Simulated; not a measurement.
# K6Rh2, PBEsol: a self-consistent calculation at fixed positions

Program: an electronic-structure code (development build), plane waves with its own PAW datasets. The cell matches entry 1531032 of the Crystallography Open Database, at 1.003 times its volume per atom.

## Input

Lengths are in Å, energies in eV and positions fractional. Keys for the starting density, mixing and convergence are left out.

```yaml
crystal:
  lattice:
    - [7.07676309, 0.0, 0.0]
    - [-3.53838155, 6.12865701, 0.0]
    - [0.0, 0.0, 22.77176243]
  atoms:
    - { symbol: K, position: [0.0, 0.0, 0.25] }
    - { symbol: K, position: [0.0, 0.0, 0.75] }
    - { symbol: K, position: [0.3333, 0.6667, 0.148] }
    - { symbol: K, position: [0.6667, 0.3333, 0.352] }
    - { symbol: K, position: [0.6667, 0.3333, 0.852] }
    - { symbol: K, position: [0.3333, 0.6667, 0.648] }
    - { symbol: Rh, position: [0.0, 0.0, 0.0] }
    - { symbol: Rh, position: [0.0, 0.0, 0.5] }
kpoints:
  mp_grid: { grid: [3, 3, 1], shift: [0.0, 0.0, 0.5] }
magnetization:
  spin_polarized: false
scf:
  occupations: { method: fermi_dirac }
  lower_state_search: "off"
hamiltonian:
  pseudopotentials: { kind: paw }
  xc: pbesol
basis:
  ecutwfc: 420
```

## Result

- Free energy: -21760.5444 eV per cell, -2720.0680 eV per atom (its zero depends on the PAW datasets)
- Energy extrapolated to zero smearing: -21760.0182 eV per cell
- Valence electrons: 88
- k-points at the start of the run: 4
- Spin: not polarised

Electrons near each atom are the smooth valence density's integral over a sphere (radii in Å: K 1.40, Rh 1.40). The spheres may overlap, only waves up to 11 Å⁻¹ are summed, and the values aren't ionic charges.

| Atom | Electrons |
|---|---|
| K 1 | 7.79 |
| K 2 | 7.79 |
| K 3 | 7.77 |
| K 4 | 7.77 |
| K 5 | 7.77 |
| K 6 | 7.77 |
| Rh 7 | 15.73 |
| Rh 8 | 15.73 |

Long-wave Fourier components of the smooth valence density, as its integral over the cell times exp(-iG·r), in electrons:

| h k l | d, Å | Re | Im |
|---|---|---|---|
| 0 0 2 | 11.386 | 6.84 | 0.00 |
| 0 1 0 | 6.129 | 30.6 | 0.00 |
| 1 0 0 | 6.129 | 30.6 | 0.00 |
| 1 -1 0 | 6.129 | 30.6 | 0.00 |
| 0 0 4 | 5.693 | 20.6 | 0.00 |
| 0 1 2 | 5.396 | 42.6 | 0.00 |
| 0 1 -2 | 5.396 | -3.83 | 0.00 |
| 1 0 2 | 5.396 | -3.83 | 0.00 |
| 1 0 -2 | 5.396 | 42.6 | 0.00 |
| 1 -1 2 | 5.396 | 42.6 | 0.00 |
| 1 -1 -2 | 5.396 | -3.81 | 0.00 |
| 0 1 4 | 4.171 | 37.4 | 0.00 |
| 0 1 -4 | 4.171 | 61.4 | 0.00 |
| 1 0 4 | 4.171 | 61.4 | 0.00 |

This state isn't known to be the ground state.
